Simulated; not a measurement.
# FeKS2O8, r2SCAN: a self-consistent calculation at fixed positions

Program: an electronic-structure code (development build), plane waves with its own PAW datasets. The cell is disordered. It was generated, and needn't be a real material.

## Input

Lengths are in Å, energies in eV and positions fractional. Keys for the starting density, mixing and convergence are left out.

```yaml
crystal:
  lattice:
    - [6.018122, 0.20057, -1.39138]
    - [-0.57975, 6.162697, 1.181661]
    - [-0.613574, 0.956501, 5.201191]
  atoms:
    - { symbol: Fe, position: [0.939373, 0.677966, 0.162515] }
    - { symbol: K, position: [0.999888, 0.316129, 0.847617] }
    - { symbol: S, position: [0.67443, 0.875918, 0.606177] }
    - { symbol: S, position: [0.609227, 0.980951, 0.071363] }
    - { symbol: O, position: [0.835631, 0.179462, 0.344619] }
    - { symbol: O, position: [0.005672, 0.881985, 0.492551] }
    - { symbol: O, position: [0.473525, 0.205266, 0.484958] }
    - { symbol: O, position: [0.293994, 0.89554, 0.214109] }
    - { symbol: O, position: [0.5999, 0.429573, 0.187752] }
    - { symbol: O, position: [0.362097, 0.553645, 0.329065] }
    - { symbol: O, position: [0.251384, 0.985911, 0.766032] }
    - { symbol: O, position: [0.357085, 0.664229, 0.918074] }
kpoints:
  mp_grid: { grid: [3, 3, 4], shift: [0.5, 0.5, 0.0] }
magnetization:
  spin_polarized: false
scf:
  occupations: { method: cold, width: 0.0949 }
  lower_state_search: "off"
hamiltonian:
  pseudopotentials: { kind: paw }
  xc: r2scan
basis:
  ecutwfc: 500
```

## Result

- Free energy: -12350.4101 eV per cell, -1029.2008 eV per atom (its zero depends on the PAW datasets)
- Energy extrapolated to zero smearing: -12350.4103 eV per cell
- Valence electrons: 85
- k-points at the start of the run: 19
- Spin: not polarised

Electrons near each atom are the smooth valence density's integral over a sphere (radii in Å: Fe 1.40, K 1.40, S 1.32, O 0.95). The spheres may overlap, only waves up to 11 Å⁻¹ are summed, and the values aren't ionic charges.

| Atom | Electrons |
|---|---|
| Fe 1 | 14.78 |
| K 2 | 7.80 |
| S 3 | 4.79 |
| S 4 | 4.82 |
| O 5 | 5.29 |
| O 6 | 5.27 |
| O 7 | 5.20 |
| O 8 | 5.27 |
| O 9 | 5.23 |
| O 10 | 5.17 |
| O 11 | 5.21 |
| O 12 | 5.20 |

Long-wave Fourier components of the smooth valence density, as its integral over the cell times exp(-iG·r), in electrons:

| h k l | d, Å | Re | Im |
|---|---|---|---|
| 0 1 0 | 5.854 | 3.58 | 11.4 |
| 1 0 0 | 5.840 | 4.71 | -0.11 |
| 0 0 1 | 4.699 | 3.72 | -17.2 |
| 0 1 1 | 4.544 | -0.65 | 17.2 |
| 1 0 -1 | 4.394 | -4.06 | -0.96 |
| 1 -1 -1 | 4.214 | 5.32 | -0.07 |
| 1 1 0 | 4.184 | 4.53 | 4.70 |
| 1 -1 0 | 4.087 | -6.53 | -8.56 |
| 1 0 1 | 3.204 | 11.2 | -1.86 |
| 1 1 1 | 3.175 | 6.87 | -12.8 |
| 0 1 -1 | 3.154 | -17.0 | -0.30 |
| 1 1 -1 | 3.076 | -17.8 | -2.78 |
| 0 2 1 | 3.016 | -9.15 | -2.25 |
| 0 2 0 | 2.927 | -4.94 | -1.93 |

This state isn't known to be the ground state.
